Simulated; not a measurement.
# Pd2, PBE: a self-consistent calculation at fixed positions

Program: an electronic-structure code (development build), plane waves with its own PAW datasets. The system is an isolated atom, molecule or cluster in a periodic box.

## Input

Lengths are in Å, energies in eV and positions fractional. Keys for the starting density, mixing and convergence are left out.

```yaml
crystal:
  lattice:
    - [8.506414, 0.0, 0.0]
    - [0.0, 8.559068, 0.0]
    - [0.0, 0.0, 9.258555]
  atoms:
    - { symbol: Pd, position: [0.838054, 0.668729, 0.250862] }
    - { symbol: Pd, position: [0.60936, 0.782558, 0.133929] }
kpoints:
  mp_grid: { grid: [1, 1, 1], shift: [0.0, 0.0, 0.0] }
magnetization:
  spin_polarized: false
scf:
  occupations: { method: fermi_dirac }
  lower_state_search: "off"
hamiltonian:
  pseudopotentials: { kind: paw }
  xc: pbe
basis:
  ecutwfc: 420
```

## Result

- Free energy: -13939.5653 eV per cell, -6969.7826 eV per atom (its zero depends on the PAW datasets)
- Energy extrapolated to zero smearing: -13939.3507 eV per cell
- Valence electrons: 36
- k-points at the start of the run: 1
- Spin: not polarised

Electrons near each atom are the smooth valence density's integral over a sphere (radii in Å: Pd 1.40). The spheres may overlap, only waves up to 11 Å⁻¹ are summed, and the values aren't ionic charges.

| Atom | Electrons |
|---|---|
| Pd 1 | 17.00 |
| Pd 2 | 17.00 |

Long-wave Fourier components of the smooth valence density, as its integral over the cell times exp(-iG·r), in electrons:

| h k l | d, Å | Re | Im |
|---|---|---|---|
| 0 0 1 | 9.259 | 11.3 | -29.9 |
| 0 1 0 | 8.559 | -4.84 | 31.4 |
| 1 0 0 | 8.506 | -4.21 | 25.3 |
| 0 1 1 | 6.285 | 28.0 | 15.9 |
| 0 1 -1 | 6.285 | -23.7 | 5.03 |
| 1 0 1 | 6.264 | 13.2 | 7.67 |
| 1 0 -1 | 6.264 | -29.7 | 5.91 |
| 1 1 0 | 6.034 | -28.4 | -9.35 |
| 1 -1 0 | 6.034 | 15.4 | 0.19 |
| 1 1 1 | 5.055 | -14.4 | 17.7 |
| 1 1 -1 | 5.055 | -1.33 | -30.4 |
| 1 -1 1 | 5.055 | 1.51 | -3.85 |
| 1 -1 -1 | 5.055 | 7.96 | 21.8 |
| 0 0 2 | 4.629 | -16.5 | -14.6 |

This state isn't known to be the ground state.
